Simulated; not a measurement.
# PbMg2, PBE: a self-consistent calculation at fixed positions

Program: an electronic-structure code (development build), plane waves with its own PAW datasets. The cell matches entry 8101623 of the Crystallography Open Database, at 1.007 times its volume per atom.

## Input

Lengths are in Å, energies in eV and positions fractional. Keys for the starting density, mixing and convergence are left out.

```yaml
crystal:
  lattice:
    - [0.0, 3.415194, 3.415194]
    - [3.415194, 0.0, 3.415194]
    - [3.415194, 3.415194, 0.0]
  atoms:
    - { symbol: Pb, position: [0.0, 0.0, 0.0] }
    - { symbol: Mg, position: [0.25, 0.25, 0.25] }
    - { symbol: Mg, position: [0.75, 0.75, 0.75] }
kpoints:
  mp_grid: { grid: [5, 5, 5], shift: [0.0, 0.0, 0.0] }
magnetization:
  spin_polarized: false
scf:
  occupations: { method: fermi_dirac }
  lower_state_search: "off"
hamiltonian:
  pseudopotentials: { kind: paw }
  xc: pbe
basis:
  ecutwfc: 420
```

## Result

- Free energy: -15754.1088 eV per cell, -5251.3696 eV per atom (its zero depends on the PAW datasets)
- Energy extrapolated to zero smearing: -15754.0969 eV per cell
- Valence electrons: 34
- k-points at the start of the run: 10
- Spin: not polarised

Electrons near each atom are the smooth valence density's integral over a sphere (radii in Å: Pb 1.40, Mg 1.40). The spheres may overlap, only waves up to 11 Å⁻¹ are summed, and the values aren't ionic charges.

| Atom | Electrons |
|---|---|
| Pb 1 | 12.26 |
| Mg 2 | 8.85 |
| Mg 3 | 8.85 |

Long-wave Fourier components of the smooth valence density, as its integral over the cell times exp(-iG·r), in electrons:

| h k l | d, Å | Re | Im |
|---|---|---|---|
| 1 1 1 | 3.943 | 9.59 | 0.00 |
| 0 0 1 | 3.943 | 9.59 | 0.00 |
| 0 1 0 | 3.943 | 9.59 | 0.00 |
| 1 0 0 | 3.943 | 9.59 | 0.00 |
| 0 1 1 | 3.415 | -6.35 | 0.00 |
| 1 0 1 | 3.415 | -6.35 | 0.00 |
| 1 1 0 | 3.415 | -6.35 | 0.00 |
| 1 1 2 | 2.415 | 18.4 | 0.00 |
| 1 -1 0 | 2.415 | 18.4 | 0.00 |
| 0 1 -1 | 2.415 | 18.4 | 0.00 |
| 1 0 -1 | 2.415 | 18.4 | 0.00 |
| 1 2 1 | 2.415 | 18.4 | 0.00 |
| 2 1 1 | 2.415 | 18.4 | 0.00 |
| 0 1 2 | 2.059 | 4.34 | 0.00 |

This state isn't known to be the ground state.
